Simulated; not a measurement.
# B3Ir9Li3, r2SCAN: a self-consistent calculation at fixed positions

Program: an electronic-structure code (development build), plane waves with its own PAW datasets. The cell is a known structure type with other elements put in, at an estimated volume. It was generated, and needn't be a real material.

## Input

Lengths are in Å, energies in eV and positions fractional. Keys for the starting density, mixing and convergence are left out.

```yaml
crystal:
  lattice:
    - [4.549833, 7.880541, 0.0]
    - [-4.549833, 7.880541, 0.0]
    - [0.0, 0.0, 2.727141]
  atoms:
    - { symbol: B, position: [0.0, 0.0, 0.5] }
    - { symbol: B, position: [0.3333, 0.3334, 0.0] }
    - { symbol: B, position: [0.6667, 0.6666, 0.0] }
    - { symbol: Ir, position: [0.5169, 0.3212, 0.5] }
    - { symbol: Ir, position: [0.3212, 0.1619, 0.5] }
    - { symbol: Ir, position: [0.1619, 0.5169, 0.5] }
    - { symbol: Ir, position: [0.8381, 0.6788, 0.5] }
    - { symbol: Ir, position: [0.4831, 0.8381, 0.5] }
    - { symbol: Ir, position: [0.6788, 0.4831, 0.5] }
    - { symbol: Li, position: [0.3314, 0.6686, 0.0] }
    - { symbol: Li, position: [0.6686, 0.0, 0.0] }
    - { symbol: Li, position: [0.0, 0.3314, 0.0] }
    - { symbol: Ir, position: [0.8221, 0.1779, 0.0] }
    - { symbol: Ir, position: [0.1779, 0.0, 0.0] }
    - { symbol: Ir, position: [0.0, 0.8221, 0.0] }
kpoints:
  mp_grid: { grid: [3, 3, 7], shift: [0.0, 0.0, 0.0] }
magnetization:
  spin_polarized: false
scf:
  occupations: { method: cold, width: 0.0656 }
  lower_state_search: "off"
hamiltonian:
  pseudopotentials: { kind: paw }
  xc: r2scan
basis:
  ecutwfc: 500
```

## Result

- Free energy: -108627.1586 eV per cell, -7241.8106 eV per atom (its zero depends on the PAW datasets)
- Energy extrapolated to zero smearing: -108627.1610 eV per cell
- Valence electrons: 171
- k-points at the start of the run: 16
- Spin: not polarised

Electrons near each atom are the smooth valence density's integral over a sphere (radii in Å: B 1.15, Ir 1.40, Li 1.40). The spheres may overlap, only waves up to 11 Å⁻¹ are summed, and the values aren't ionic charges.

| Atom | Electrons |
|---|---|
| B 1 | 3.62 |
| B 2 | 3.63 |
| B 3 | 3.63 |
| Ir 4 | 16.28 |
| Ir 5 | 16.28 |
| Ir 6 | 16.28 |
| Ir 7 | 16.28 |
| Ir 8 | 16.28 |
| Ir 9 | 16.28 |
| Li 10 | 2.88 |
| Li 11 | 2.88 |
| Li 12 | 2.88 |
| Ir 13 | 16.28 |
| Ir 14 | 16.28 |
| Ir 15 | 16.28 |

Long-wave Fourier components of the smooth valence density, as its integral over the cell times exp(-iG·r), in electrons:

| h k l | d, Å | Re | Im |
|---|---|---|---|
| 0 1 0 | 7.880 | 1.18 | 0.00 |
| 1 0 0 | 7.880 | 1.18 | 0.00 |
| 1 1 0 | 7.880 | 1.18 | 0.00 |
| 1 -1 0 | 4.550 | 13.3 | -33.8 |
| 1 2 0 | 4.550 | 13.3 | -33.8 |
| 2 1 0 | 4.550 | 13.3 | 33.8 |
| 0 2 0 | 3.940 | -5.27 | 0.00 |
| 2 0 0 | 3.940 | -5.27 | 0.00 |
| 2 2 0 | 3.940 | -5.27 | 0.00 |
| 1 3 0 | 2.979 | 3.57 | -0.86 |
| 1 -2 0 | 2.979 | 3.57 | -0.86 |
| 2 -1 0 | 2.979 | 3.58 | -0.86 |
| 2 3 0 | 2.979 | 3.58 | -0.86 |
| 3 1 0 | 2.979 | 3.57 | 0.86 |

This state isn't known to be the ground state.
